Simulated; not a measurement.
# LaO2, PBE: a self-consistent calculation at fixed positions

Program: an electronic-structure code (development build), plane waves with its own PAW datasets. The cell is a crystal's, with a point defect. It was generated, and needn't be a real material.

## Input

Lengths are in Å, energies in eV and positions fractional. Keys for the starting density, mixing and convergence are left out.

```yaml
crystal:
  lattice:
    - [3.696734, 0.121355, 0.059247]
    - [-1.743271, 3.145086, 0.026418]
    - [0.033672, -2.023869, 6.595911]
  atoms:
    - { symbol: La, position: [0.524338, 0.03223, 0.513649] }
    - { symbol: O, position: [0.163612, 0.390306, 0.626898] }
    - { symbol: O, position: [0.860173, 0.646997, 0.311481] }
kpoints:
  mp_grid: { grid: [6, 6, 3], shift: [0.5, 0.5, 0.0] }
magnetization:
  spin_polarized: false
scf:
  occupations: { method: fermi_dirac }
  lower_state_search: "off"
hamiltonian:
  pseudopotentials: { kind: paw }
  xc: pbe
basis:
  ecutwfc: 420
```

## Result

- Free energy: -7386.4161 eV per cell, -2462.1387 eV per atom (its zero depends on the PAW datasets)
- Energy extrapolated to zero smearing: -7386.3219 eV per cell
- Valence electrons: 23
- k-points at the start of the run: 54
- Spin: not polarised

Electrons near each atom are the smooth valence density's integral over a sphere (radii in Å: La 1.40, O 0.95). The spheres may overlap, only waves up to 11 Å⁻¹ are summed, and the values aren't ionic charges.

| Atom | Electrons |
|---|---|
| La 1 | 8.43 |
| O 2 | 5.68 |
| O 3 | 5.45 |

Long-wave Fourier components of the smooth valence density, as its integral over the cell times exp(-iG·r), in electrons:

| h k l | d, Å | Re | Im |
|---|---|---|---|
| 0 0 1 | 6.628 | -14.7 | -0.52 |
| 0 0 2 | 3.314 | 1.32 | -2.33 |
| 1 0 0 | 3.269 | 0.97 | 0.18 |
| 0 1 -1 | 3.142 | -6.33 | 1.25 |
| 1 0 -1 | 3.083 | -4.65 | 2.15 |
| 0 1 0 | 3.075 | -2.15 | -0.17 |
| 1 -1 0 | 3.069 | -2.48 | -0.03 |
| 1 -1 1 | 2.976 | -4.05 | -2.13 |
| 1 0 1 | 2.800 | 6.66 | -0.43 |
| 0 1 -2 | 2.651 | 10.0 | -3.79 |
| 1 -1 -1 | 2.626 | 8.96 | -0.46 |
| 0 1 1 | 2.534 | 4.88 | 1.41 |
| 1 0 -2 | 2.482 | 0.80 | -1.77 |
| 1 -1 2 | 2.461 | 3.03 | 2.92 |

This state isn't known to be the ground state.
